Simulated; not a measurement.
# Bi4Th2, r2SCAN: a self-consistent calculation at fixed positions

Program: an electronic-structure code (development build), plane waves with its own PAW datasets. The cell is strained, with displaced atoms. It was generated, and needn't be a real material.

## Input

Lengths are in Å, energies in eV and positions fractional. Keys for the starting density, mixing and convergence are left out.

```yaml
crystal:
  lattice:
    - [4.627801, -0.022967, 0.112483]
    - [-0.022967, 4.360588, -0.072683]
    - [0.232829, -0.150447, 9.431917]
  atoms:
    - { symbol: Bi, position: [0.996712, 0.994781, 0.002232] }
    - { symbol: Bi, position: [0.483356, 0.498281, 0.987033] }
    - { symbol: Bi, position: [0.508014, 0.008781, 0.633399] }
    - { symbol: Bi, position: [0.015991, 0.496024, 0.388672] }
    - { symbol: Th, position: [0.476894, 0.007864, 0.242426] }
    - { symbol: Th, position: [0.974799, 0.502008, 0.735546] }
kpoints:
  mp_grid: { grid: [4, 4, 2], shift: [0.0, 0.0, 0.0] }
magnetization:
  spin_polarized: false
scf:
  occupations: { method: gaussian, width: 0.2293 }
  lower_state_search: "off"
hamiltonian:
  pseudopotentials: { kind: paw }
  xc: r2scan
basis:
  ecutwfc: 500
```

## Result

- Free energy: -76136.5701 eV per cell, -12689.4283 eV per atom (its zero depends on the PAW datasets)
- Energy extrapolated to zero smearing: -76136.5384 eV per cell
- Valence electrons: 84
- k-points at the start of the run: 20
- Spin: not polarised

Electrons near each atom are the smooth valence density's integral over a sphere (radii in Å: Bi 1.40, Th 1.40). The spheres may overlap, only waves up to 11 Å⁻¹ are summed, and the values aren't ionic charges.

| Atom | Electrons |
|---|---|
| Bi 1 | 13.03 |
| Bi 2 | 13.04 |
| Bi 3 | 12.98 |
| Bi 4 | 12.96 |
| Th 5 | 8.47 |
| Th 6 | 8.50 |

Long-wave Fourier components of the smooth valence density, as the integral over the cell of the density times exp(-iG·r), in electrons:

| h k l | d, Å | Re | Im |
|---|---|---|---|
| 0 0 1 | 9.420 | 7.29 | 2.30 |
| 0 0 2 | 4.710 | 8.87 | -0.59 |
| 1 0 0 | 4.623 | 0.04 | -1.40 |
| 0 1 0 | 4.359 | -0.06 | -0.88 |
| 1 0 1 | 4.233 | -4.76 | -3.69 |
| 1 0 -1 | 4.073 | 1.12 | 2.79 |
| 0 1 -1 | 4.005 | 1.98 | -0.56 |
| 0 1 1 | 3.908 | 1.73 | 2.26 |
| 1 0 2 | 3.383 | 4.22 | 14.7 |
| 0 1 -2 | 3.252 | -2.03 | 18.8 |
| 1 0 -2 | 3.222 | 1.04 | -15.9 |
| 1 -1 0 | 3.186 | -8.16 | 0.15 |
| 1 1 0 | 3.157 | -8.10 | 1.91 |
| 0 1 2 | 3.149 | -2.46 | -17.4 |

This state isn't known to be the ground state.
